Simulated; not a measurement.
# Cr4Er2, PBE +U: a self-consistent calculation at fixed positions

Program: an electronic-structure code (development build), plane waves with its own PAW datasets. The cell is a known structure type with other elements put in, at an estimated volume. It was generated, and needn't be a real material.

## Input

Lengths are in Å, energies in eV and positions fractional. Keys for the starting density, mixing and convergence are left out.

```yaml
crystal:
  lattice:
    - [-2.14310795, 3.38539899, 3.67493014]
    - [4.28621591, 0.0, 0.0]
    - [2.14310795, 3.38539899, -3.67493014]
  atoms:
    - { symbol: Cr, position: [0.2073, 0.1663, 0.8747], spin: 3.0 }
    - { symbol: Cr, position: [0.6253, 0.1663, 0.2927], spin: 3.0 }
    - { symbol: Cr, position: [0.7927, 0.8337, 0.1253], spin: 3.0 }
    - { symbol: Cr, position: [0.3747, 0.8337, 0.7073], spin: 3.0 }
    - { symbol: Er, position: [0.7781, 0.5281, 0.7219], spin: 3.0 }
    - { symbol: Er, position: [0.2219, 0.4719, 0.2781], spin: 3.0 }
kpoints:
  mp_grid: { grid: [4, 5, 4], shift: [0.5, 0.5, 0.5] }
magnetization:
  spin_polarized: true
scf:
  occupations: { method: fermi_dirac }
hamiltonian:
  pseudopotentials: { kind: paw }
  xc: pbe
  hubbard:
    projectors: all-electron-ortho-atomic
    sites:
      - { species: Cr, l: d, u_eff: 5.0 }
      - { species: Er, l: f, u_eff: 5.61 }
basis:
  ecutwfc: 420
```

## Result

- Free energy: -37671.1751 eV per cell, -6278.5292 eV per atom (its zero depends on the PAW datasets)
- Energy extrapolated to zero smearing: -37671.0953 eV per cell
- Valence electrons: 100
- k-points at the start of the run: 40 (the crystal's symmetry wasn't imposed)
- Spin: collinear
- Total spin moment of the cell: about 0.0 μB

Electrons near each atom are the smooth valence density's integral over a sphere (radii in Å: Cr 1.40, Er 1.40). The spheres may overlap, only waves up to 11 Å⁻¹ are summed, and the values aren't ionic charges. The spin moments are the program's own, from other spheres that don't overlap.

| Atom | Electrons | Spin moment, μB |
|---|---|---|
| Cr 1 | 13.49 | 3.71 |
| Cr 2 | 13.49 | 3.71 |
| Cr 3 | 13.49 | -3.71 |
| Cr 4 | 13.49 | -3.71 |
| Er 5 | 20.04 | 3.02 |
| Er 6 | 20.04 | -3.02 |

Long-wave Fourier components of the smooth valence density, as its integral over the cell times exp(-iG·r), in electrons:

| h k l | d, Å | Re | Im |
|---|---|---|---|
| 0 0 1 | 4.980 | 4.04 | 0.00 |
| 1 0 0 | 4.980 | -4.04 | 0.00 |
| 0 1 0 | 3.703 | -10.7 | 0.00 |
| 1 -1 -1 | 3.703 | -10.7 | 0.00 |
| 1 0 -1 | 3.675 | 9.37 | 0.00 |
| 1 0 1 | 3.385 | 4.50 | 0.00 |
| 0 1 -1 | 2.579 | 16.3 | 0.00 |
| 1 1 0 | 2.579 | -16.3 | 0.00 |
| 1 -1 -2 | 2.579 | 16.3 | 0.00 |
| 2 -1 -1 | 2.579 | -16.3 | 0.00 |
| 1 1 1 | 2.498 | 39.1 | 0.00 |
| 1 -1 1 | 2.498 | 39.1 | 0.00 |
| 0 1 2 | 2.498 | 39.1 | 0.00 |
| 2 -1 0 | 2.498 | 39.1 | 0.00 |

This state isn't known to be the ground state. An open f shell has many self-consistent states, and a run often ends in a higher one.
